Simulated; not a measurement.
# O2Cl2Ti2, a composed functional: a self-consistent calculation at fixed positions

Program: an electronic-structure code (development build), plane waves with its own PAW datasets. The cell matches entry 1534961 of the Crystallography Open Database, at 1.041 times its volume per atom.

## Input

Lengths are in Å, energies in eV and positions fractional. Keys for the starting density, mixing and convergence are left out.

```yaml
crystal:
  lattice:
    - [3.837065, 0.0, 0.0]
    - [0.0, 3.406332, 0.0]
    - [0.0, 0.0, 8.153509]
  atoms:
    - { symbol: O, position: [0.75, 0.75, 0.9446], spin: 0.0 }
    - { symbol: O, position: [0.25, 0.25, 0.0554], spin: 0.0 }
    - { symbol: Cl, position: [0.25, 0.25, 0.66804], spin: 0.0 }
    - { symbol: Cl, position: [0.75, 0.75, 0.33196], spin: 0.0 }
    - { symbol: Ti, position: [0.25, 0.75, 0.88068], spin: 1.0 }
    - { symbol: Ti, position: [0.75, 0.25, 0.11932], spin: 1.0 }
kpoints:
  mp_grid: { grid: [5, 5, 3], shift: [0, 0, 0] }
magnetization:
  spin_polarized: true
scf:
  occupations: { method: fermi_dirac, width: 0.0144 }
hamiltonian:
  pseudopotentials: { kind: paw }
  xc:
    exchange: pbe
    correlation: pbe
    exx: { coeff: 0.26, omega: 0.213 }
basis:
  ecutwfc: 420
```

## Result

- Free energy: -8303.1693 eV per cell, -1383.8616 eV per atom (its zero depends on the PAW datasets)
- Energy extrapolated to zero smearing: -8303.1693 eV per cell
- Valence electrons: 50
- k-points at the start of the run: 18
- Spin: collinear
- Total spin moment of the cell: about 2.0 μB

Electrons near each atom are the smooth valence density's integral over a sphere (radii in Å: O 0.95, Cl 1.28, Ti 1.40). The spheres may overlap, only waves up to 11 Å⁻¹ are summed, and the values aren't ionic charges. The spin moments are the program's own, from other spheres that don't overlap.

| Atom | Electrons | Spin moment, μB |
|---|---|---|
| O 1 | 5.79 | -0.01 |
| O 2 | 5.79 | -0.01 |
| Cl 3 | 6.28 | 0.00 |
| Cl 4 | 6.28 | 0.00 |
| Ti 5 | 11.10 | 0.71 |
| Ti 6 | 11.10 | 0.71 |

Long-wave Fourier components of the smooth valence density, as its integral over the cell times exp(-iG·r), in electrons:

| h k l | d, Å | Re | Im |
|---|---|---|---|
| 0 0 1 | 8.153 | 20.5 | 0.00 |
| 0 0 2 | 4.077 | 4.22 | 0.00 |
| 1 0 1 | 3.472 | 14.9 | 0.00 |
| 1 0 -1 | 3.472 | -14.9 | 0.00 |
| 0 1 1 | 3.143 | -6.64 | 0.00 |
| 0 1 -1 | 3.143 | 6.64 | 0.00 |
| 1 0 2 | 2.794 | 2.76 | 0.00 |
| 1 0 -2 | 2.794 | -2.76 | 0.00 |
| 0 0 3 | 2.718 | 2.02 | 0.00 |
| 0 1 2 | 2.614 | -22.7 | 0.00 |
| 0 1 -2 | 2.614 | 22.7 | 0.00 |
| 1 1 0 | 2.547 | -0.75 | 0.00 |
| 1 -1 0 | 2.547 | 0.75 | 0.00 |
| 1 1 1 | 2.432 | 3.90 | 0.00 |

This state isn't known to be the ground state.
